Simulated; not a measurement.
# Cr2Te2, PBE: a self-consistent calculation at fixed positions

Program: an electronic-structure code (development build), plane waves with its own PAW datasets. The cell is a known structure type with other elements put in, at an estimated volume. It was generated, and needn't be a real material.

## Input

Lengths are in Å, energies in eV and positions fractional. Keys for the starting density, mixing and convergence are left out.

```yaml
crystal:
  lattice:
    - [5.97030486, 2.98515243, 2.98515243]
    - [2.98515243, 5.97030486, 2.98515243]
    - [2.98515243, 2.98515243, 5.97030486]
  atoms:
    - { symbol: Cr, position: [0.0, 0.0, 0.0], spin: 3.0 }
    - { symbol: Cr, position: [0.5, 0.5, 0.5], spin: 3.0 }
    - { symbol: Te, position: [0.25, 0.25, 0.25] }
    - { symbol: Te, position: [0.75, 0.75, 0.75] }
kpoints:
  mp_grid: { grid: [5, 5, 5], shift: [0.5, 0.5, 0.5] }
magnetization:
  spin_polarized: true
scf:
  occupations: { method: fermi_dirac }
hamiltonian:
  pseudopotentials: { kind: paw }
  xc: pbe
basis:
  ecutwfc: 420
```

## Result

- Free energy: -20715.0698 eV per cell, -5178.7674 eV per atom (its zero depends on the PAW datasets)
- Energy extrapolated to zero smearing: -20715.0373 eV per cell
- Valence electrons: 60
- k-points at the start of the run: 19
- Spin: collinear
- Total spin moment of the cell: about 8.0 μB

Electrons near each atom are the smooth valence density's integral over a sphere (radii in Å: Cr 1.40, Te 1.40). The spheres may overlap, only waves up to 11 Å⁻¹ are summed, and the values aren't ionic charges. The spin moments are the program's own, from other spheres that don't overlap.

| Atom | Electrons | Spin moment, μB |
|---|---|---|
| Cr 1 | 12.81 | 3.87 |
| Cr 2 | 12.81 | 3.87 |
| Te 3 | 14.11 | -0.17 |
| Te 4 | 14.11 | -0.17 |

Long-wave Fourier components of the smooth valence density, as its integral over the cell times exp(-iG·r), in electrons:

| h k l | d, Å | Re | Im |
|---|---|---|---|
| 0 1 1 | 3.447 | -0.70 | 0.00 |
| 1 0 1 | 3.447 | -0.70 | 0.00 |
| 1 1 0 | 3.447 | -0.70 | 0.00 |
| 2 2 2 | 3.447 | -0.70 | 0.00 |
| 1 1 2 | 2.985 | 37.3 | 0.00 |
| 1 2 1 | 2.985 | 37.3 | 0.00 |
| 2 1 1 | 2.985 | 37.3 | 0.00 |
| 0 1 -1 | 2.111 | 27.0 | 0.00 |
| 1 0 -1 | 2.111 | 27.0 | 0.00 |
| 1 -1 0 | 2.111 | 27.0 | 0.00 |
| 2 3 3 | 2.111 | 27.0 | 0.00 |
| 3 2 3 | 2.111 | 27.0 | 0.00 |
| 3 3 2 | 2.111 | 27.0 | 0.00 |
| 1 2 3 | 1.800 | 1.68 | 0.00 |

This state isn't known to be the ground state.
